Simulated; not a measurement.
# Ga4Zr2, PBE: a self-consistent calculation at fixed positions

Program: an electronic-structure code (development build), plane waves with its own PAW datasets. The cell is a known structure type with other elements put in, at an estimated volume. It was generated, and needn't be a real material.

## Input

Lengths are in Å, energies in eV and positions fractional. Keys for the starting density, mixing and convergence are left out.

```yaml
crystal:
  lattice:
    - [3.738285, 0.0, 0.0]
    - [1.869142, -7.386696, 0.0]
    - [0.0, 0.0, -3.709971]
  atoms:
    - { symbol: Ga, position: [0.75, 0.5, 0.75] }
    - { symbol: Ga, position: [0.25, 0.5, 0.25] }
    - { symbol: Zr, position: [0.106, 0.788, 0.75] }
    - { symbol: Zr, position: [0.894, 0.212, 0.25] }
    - { symbol: Ga, position: [0.441, 0.118, 0.75] }
    - { symbol: Ga, position: [0.559, 0.882, 0.25] }
kpoints:
  mp_grid: { grid: [5, 3, 5], shift: [0.5, 0.5, 0.0] }
magnetization:
  spin_polarized: false
scf:
  occupations: { method: fermi_dirac }
  lower_state_search: "off"
hamiltonian:
  pseudopotentials: { kind: paw }
  xc: pbe
basis:
  ecutwfc: 420
```

## Result

- Free energy: -23501.6372 eV per cell, -3916.9395 eV per atom (its zero depends on the PAW datasets)
- Energy extrapolated to zero smearing: -23501.5635 eV per cell
- Valence electrons: 76
- k-points at the start of the run: 24
- Spin: not polarised

Electrons near each atom are the smooth valence density's integral over a sphere (radii in Å: Ga 1.40, Zr 1.40). The spheres may overlap, only waves up to 11 Å⁻¹ are summed, and the values aren't ionic charges.

| Atom | Electrons |
|---|---|
| Ga 1 | 12.29 |
| Ga 2 | 12.29 |
| Zr 3 | 10.15 |
| Zr 4 | 10.15 |
| Ga 5 | 12.38 |
| Ga 6 | 12.38 |

Long-wave Fourier components of the smooth valence density, as its integral over the cell times exp(-iG·r), in electrons:

| h k l | d, Å | Re | Im |
|---|---|---|---|
| 0 1 0 | 7.387 | -1.38 | 0.00 |
| 0 2 0 | 3.693 | 8.80 | 0.00 |
| 1 0 0 | 3.624 | -7.30 | 0.00 |
| 1 1 0 | 3.624 | -7.30 | 0.00 |
| 0 1 1 | 3.315 | 0.16 | 0.00 |
| 0 1 -1 | 3.315 | -0.16 | 0.00 |
| 1 2 0 | 2.978 | -12.8 | 0.00 |
| 1 -1 0 | 2.978 | -12.8 | 0.00 |
| 0 2 1 | 2.617 | 12.2 | 0.00 |
| 0 2 -1 | 2.617 | -12.2 | 0.00 |
| 1 0 1 | 2.592 | -4.62 | 0.00 |
| 1 0 -1 | 2.592 | 4.62 | 0.00 |
| 1 1 1 | 2.592 | 4.62 | 0.00 |
| 1 1 -1 | 2.592 | -4.62 | 0.00 |

This state isn't known to be the ground state.
